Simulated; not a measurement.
# Cl6Cs2Mn2, PBE: a self-consistent calculation at fixed positions

Program: an electronic-structure code (development build), plane waves with its own PAW datasets. The cell is a known structure type with other elements put in, then strained and with its atoms displaced. It was generated, and needn't be a real material.

## Input

Lengths are in Å, energies in eV and positions fractional. Keys for the starting density, mixing and convergence are left out.

```yaml
crystal:
  lattice:
    - [3.597696, 6.220859, 0.010489]
    - [-3.622664, 6.235274, 0.007154]
    - [0.002779, 0.008488, 5.914855]
  atoms:
    - { symbol: Cl, position: [0.158091, 0.1619, 0.249853] }
    - { symbol: Cl, position: [0.844947, 0.31857, 0.748268] }
    - { symbol: Cl, position: [0.681981, 0.162447, 0.251649] }
    - { symbol: Cl, position: [0.839211, 0.848133, 0.750935] }
    - { symbol: Cl, position: [0.152077, 0.689997, 0.26211] }
    - { symbol: Cl, position: [0.316631, 0.848717, 0.742657] }
    - { symbol: Cs, position: [0.345944, 0.331227, 0.746729] }
    - { symbol: Cs, position: [0.666679, 0.657348, 0.248116] }
    - { symbol: Mn, position: [0.998351, 0.001016, 0.001718] }
    - { symbol: Mn, position: [0.998985, 0.003429, 0.493511] }
kpoints:
  mp_grid: { grid: [3, 3, 3], shift: [0.5, 0.0, 0.0] }
magnetization:
  spin_polarized: false
scf:
  occupations: { method: fermi_dirac }
  lower_state_search: "off"
hamiltonian:
  pseudopotentials: { kind: paw }
  xc: pbe
basis:
  ecutwfc: 420
```

## Result

- Free energy: -25627.0298 eV per cell, -2562.7030 eV per atom (its zero depends on the PAW datasets)
- Energy extrapolated to zero smearing: -25626.8610 eV per cell
- Valence electrons: 90
- k-points at the start of the run: 14
- Spin: not polarised

Electrons near each atom are the smooth valence density's integral over a sphere (radii in Å: Cl 1.28, Cs 1.40, Mn 1.40). The spheres may overlap, only waves up to 11 Å⁻¹ are summed, and the values aren't ionic charges.

| Atom | Electrons |
|---|---|
| Cl 1 | 6.22 |
| Cl 2 | 6.22 |
| Cl 3 | 6.23 |
| Cl 4 | 6.22 |
| Cl 5 | 6.23 |
| Cl 6 | 6.21 |
| Cs 7 | 6.69 |
| Cs 8 | 6.69 |
| Mn 9 | 14.26 |
| Mn 10 | 14.34 |

Long-wave Fourier components of the smooth valence density, as its integral over the cell times exp(-iG·r), in electrons:

| h k l | d, Å | Re | Im |
|---|---|---|---|
| 0 1 0 | 6.258 | 28.7 | -0.94 |
| 1 0 0 | 6.236 | 28.3 | 0.61 |
| 1 1 0 | 6.228 | 29.0 | -0.34 |
| 0 0 1 | 5.915 | -0.86 | -0.67 |
| 0 1 1 | 4.300 | 1.15 | -0.14 |
| 0 1 -1 | 4.297 | -1.04 | -0.07 |
| 1 0 1 | 4.296 | 0.90 | -0.43 |
| 1 1 1 | 4.295 | -1.63 | -0.80 |
| 1 0 -1 | 4.287 | -1.05 | 1.72 |
| 1 1 -1 | 4.283 | 0.87 | 0.79 |
| 1 -1 0 | 3.610 | 22.4 | -0.42 |
| 1 2 0 | 3.606 | 22.3 | 0.11 |
| 2 1 0 | 3.593 | 22.2 | 0.00 |
| 0 2 0 | 3.129 | 7.33 | -0.14 |

This state isn't known to be the ground state.
